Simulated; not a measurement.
# YB2, a composed functional: a self-consistent calculation at fixed positions

Program: an electronic-structure code (development build), plane waves with its own PAW datasets. The cell is strained, with displaced atoms. It was generated, and needn't be a real material.

## Input

Lengths are in Å, energies in eV and positions fractional. Keys for the starting density, mixing and convergence are left out.

```yaml
crystal:
  lattice:
    - [1.665818, 2.839507, 0.034463]
    - [-1.638331, 2.823637, 0.012165]
    - [0.025991, 0.03138, 3.886183]
  atoms:
    - { symbol: "Y", position: [0.993483, 0.999737, 0.99846] }
    - { symbol: B, position: [0.322091, 0.330207, 0.499959] }
    - { symbol: B, position: [0.669856, 0.678904, 0.487355] }
kpoints:
  mp_grid: { grid: [6, 6, 5], shift: [0.5, 0.0, 0.5] }
magnetization:
  spin_polarized: false
scf:
  occupations: { method: fermi_dirac }
  lower_state_search: "off"
hamiltonian:
  pseudopotentials: { kind: paw }
  xc:
    exchange: { pbe: { weight: 1.0, kappa: 0.575, mu: 0.2185 } }
    correlation: lyp
basis:
  ecutwfc: 420
```

## Result

- Free energy: -4153.3546 eV per cell, -1384.4515 eV per atom (its zero depends on the PAW datasets)
- Energy extrapolated to zero smearing: -4153.3348 eV per cell
- Valence electrons: 17
- k-points at the start of the run: 90
- Spin: not polarised

Electrons near each atom are the smooth valence density's integral over a sphere (radii in Å: Y 1.40, B 1.15). The spheres may overlap, only waves up to 11 Å⁻¹ are summed, and the values aren't ionic charges.

| Atom | Electrons |
|---|---|
| Y 1 | 9.14 |
| B 2 | 2.99 |
| B 3 | 3.00 |

Long-wave Fourier components of the smooth valence density, as its integral over the cell times exp(-iG·r), in electrons:

| h k l | d, Å | Re | Im |
|---|---|---|---|
| 0 0 1 | 3.885 | 2.94 | -0.09 |
| 1 0 0 | 2.865 | 3.75 | 0.17 |
| 0 1 0 | 2.842 | 3.73 | 0.05 |
| 1 1 0 | 2.831 | 3.37 | 0.22 |
| 1 0 1 | 2.328 | 4.62 | 0.25 |
| 1 1 1 | 2.306 | 4.63 | 0.23 |
| 0 1 -1 | 2.297 | 4.37 | -0.08 |
| 0 1 1 | 2.290 | 4.48 | 0.05 |
| 1 0 -1 | 2.285 | 4.33 | 0.10 |
| 1 1 -1 | 2.271 | 4.61 | 0.07 |
| 0 0 2 | 1.943 | 3.44 | 0.12 |
| 1 -1 0 | 1.652 | 1.97 | 0.08 |
| 2 1 0 | 1.646 | 1.97 | 0.15 |
| 1 2 0 | 1.632 | 1.90 | 0.06 |

This state isn't known to be the ground state.
